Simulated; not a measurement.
# Cd2Bi2, PBE: a self-consistent calculation at fixed positions

Program: an electronic-structure code (development build), plane waves with its own PAW datasets. The cell is a known structure type with other elements put in, at an estimated volume. It was generated, and needn't be a real material.

## Input

Lengths are in Å, energies in eV and positions fractional. Keys for the starting density, mixing and convergence are left out.

```yaml
crystal:
  lattice:
    - [10.081261, 0.0, 0.0]
    - [0.0, 6.85454, 0.0]
    - [0.0, 0.0, 5.845965]
  atoms:
    - { symbol: Cd, position: [0.0, 0.5, 0.683] }
    - { symbol: Cd, position: [0.5, 0.0, 0.317] }
    - { symbol: Bi, position: [0.0, 0.0, 0.068] }
    - { symbol: Bi, position: [0.5, 0.5, 0.932] }
kpoints:
  mp_grid: { grid: [2, 3, 3], shift: [0.0, 0.5, 0.5] }
magnetization:
  spin_polarized: false
scf:
  occupations: { method: fermi_dirac, width: 0.0278 }
  lower_state_search: "off"
hamiltonian:
  pseudopotentials: { kind: paw }
  xc: pbe
basis:
  ecutwfc: 420
```

## Result

- Free energy: -41294.9007 eV per cell, -10323.7252 eV per atom (its zero depends on the PAW datasets)
- Energy extrapolated to zero smearing: -41294.8720 eV per cell
- Valence electrons: 70
- k-points at the start of the run: 8
- Spin: not polarised

Electrons near each atom are the smooth valence density's integral over a sphere (radii in Å: Cd 1.40, Bi 1.40). The spheres may overlap, only waves up to 11 Å⁻¹ are summed, and the values aren't ionic charges.

| Atom | Electrons |
|---|---|
| Cd 1 | 18.51 |
| Cd 2 | 18.51 |
| Bi 3 | 12.61 |
| Bi 4 | 12.61 |

Long-wave Fourier components of the smooth valence density, as its integral over the cell times exp(-iG·r), in electrons:

| h k l | d, Å | Re | Im |
|---|---|---|---|
| 0 0 1 | 5.846 | 7.98 | 0.00 |
| 1 1 0 | 5.668 | -10.8 | 0.00 |
| 1 -1 0 | 5.668 | -10.8 | 0.00 |
| 1 0 1 | 5.057 | 0.00 | 21.6 |
| 1 0 -1 | 5.057 | 0.00 | -21.6 |
| 2 0 0 | 5.041 | 57.2 | 0.00 |
| 0 1 1 | 4.448 | 0.00 | -38.7 |
| 0 1 -1 | 4.448 | 0.00 | 38.7 |
| 1 1 1 | 4.069 | 31.4 | 0.00 |
| 1 1 -1 | 4.069 | 31.4 | 0.00 |
| 1 -1 1 | 4.069 | 31.4 | 0.00 |
| 1 -1 -1 | 4.069 | 31.4 | 0.00 |
| 2 0 1 | 3.817 | 5.18 | 0.00 |
| 2 0 -1 | 3.817 | 5.18 | 0.00 |

This state isn't known to be the ground state.
